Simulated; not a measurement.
# Ni2Br2F6, PBE: a self-consistent calculation at fixed positions

Program: an electronic-structure code (development build), plane waves with its own PAW datasets. The cell is a known structure type with other elements put in, then strained and with its atoms displaced. It was generated, and needn't be a real material.

## Input

Lengths are in Å, energies in eV and positions fractional. Keys for the starting density, mixing and convergence are left out.

```yaml
crystal:
  lattice:
    - [2.89367, 5.006554, -0.00222]
    - [-2.898851, 5.009545, -0.001991]
    - [-0.000192, -0.002037, 4.857771]
  atoms:
    - { symbol: Ni, position: [0.001283, 0.993534, 0.994463] }
    - { symbol: Ni, position: [0.006371, 0.997985, 0.504445] }
    - { symbol: Br, position: [0.345109, 0.326224, 0.730398] }
    - { symbol: Br, position: [0.673619, 0.675943, 0.260659] }
    - { symbol: F, position: [0.864647, 0.85673, 0.262129] }
    - { symbol: F, position: [0.141369, 0.722222, 0.739688] }
    - { symbol: F, position: [0.274601, 0.871964, 0.249181] }
    - { symbol: F, position: [0.145365, 0.14685, 0.746321] }
    - { symbol: F, position: [0.856638, 0.284491, 0.238452] }
    - { symbol: F, position: [0.715733, 0.153725, 0.755872] }
kpoints:
  mp_grid: { grid: [4, 4, 4], shift: [0.0, 0.5, 0.0] }
magnetization:
  spin_polarized: false
scf:
  occupations: { method: fermi_dirac }
  lower_state_search: "off"
hamiltonian:
  pseudopotentials: { kind: paw }
  xc: pbe
basis:
  ecutwfc: 420
```

## Result

- Free energy: -22080.7017 eV per cell, -2208.0702 eV per atom (its zero depends on the PAW datasets)
- Energy extrapolated to zero smearing: -22080.5971 eV per cell
- Valence electrons: 92
- k-points at the start of the run: 32
- Spin: not polarised

Electrons near each atom are the smooth valence density's integral over a sphere (radii in Å: Ni 1.38, Br 1.40, F 0.96). The spheres may overlap, only waves up to 11 Å⁻¹ are summed, and the values aren't ionic charges.

| Atom | Electrons |
|---|---|
| Ni 1 | 19.07 |
| Ni 2 | 19.21 |
| Br 3 | 6.58 |
| Br 4 | 6.49 |
| F 5 | 6.83 |
| F 6 | 6.83 |
| F 7 | 6.81 |
| F 8 | 6.80 |
| F 9 | 6.77 |
| F 10 | 6.82 |

Long-wave Fourier components of the smooth valence density, as its integral over the cell times exp(-iG·r), in electrons:

| h k l | d, Å | Re | Im |
|---|---|---|---|
| 0 1 0 | 5.017 | 40.7 | 0.20 |
| 1 0 0 | 5.012 | 40.5 | -0.78 |
| 1 1 0 | 5.008 | 40.2 | -0.05 |
| 0 0 1 | 4.858 | -1.22 | 0.95 |
| 0 1 -1 | 3.490 | -12.7 | -0.91 |
| 0 1 1 | 3.489 | 12.8 | -0.30 |
| 1 0 -1 | 3.489 | -12.5 | 1.16 |
| 1 1 -1 | 3.488 | 12.9 | -1.49 |
| 1 0 1 | 3.487 | 12.4 | 1.19 |
| 1 1 1 | 3.485 | -11.6 | 1.28 |
| 1 -1 0 | 2.896 | 23.8 | -3.13 |
| 1 2 0 | 2.894 | 23.5 | -0.15 |
| 2 1 0 | 2.891 | 23.9 | -0.45 |
| 0 2 0 | 2.508 | 9.14 | 2.06 |

This state isn't known to be the ground state.
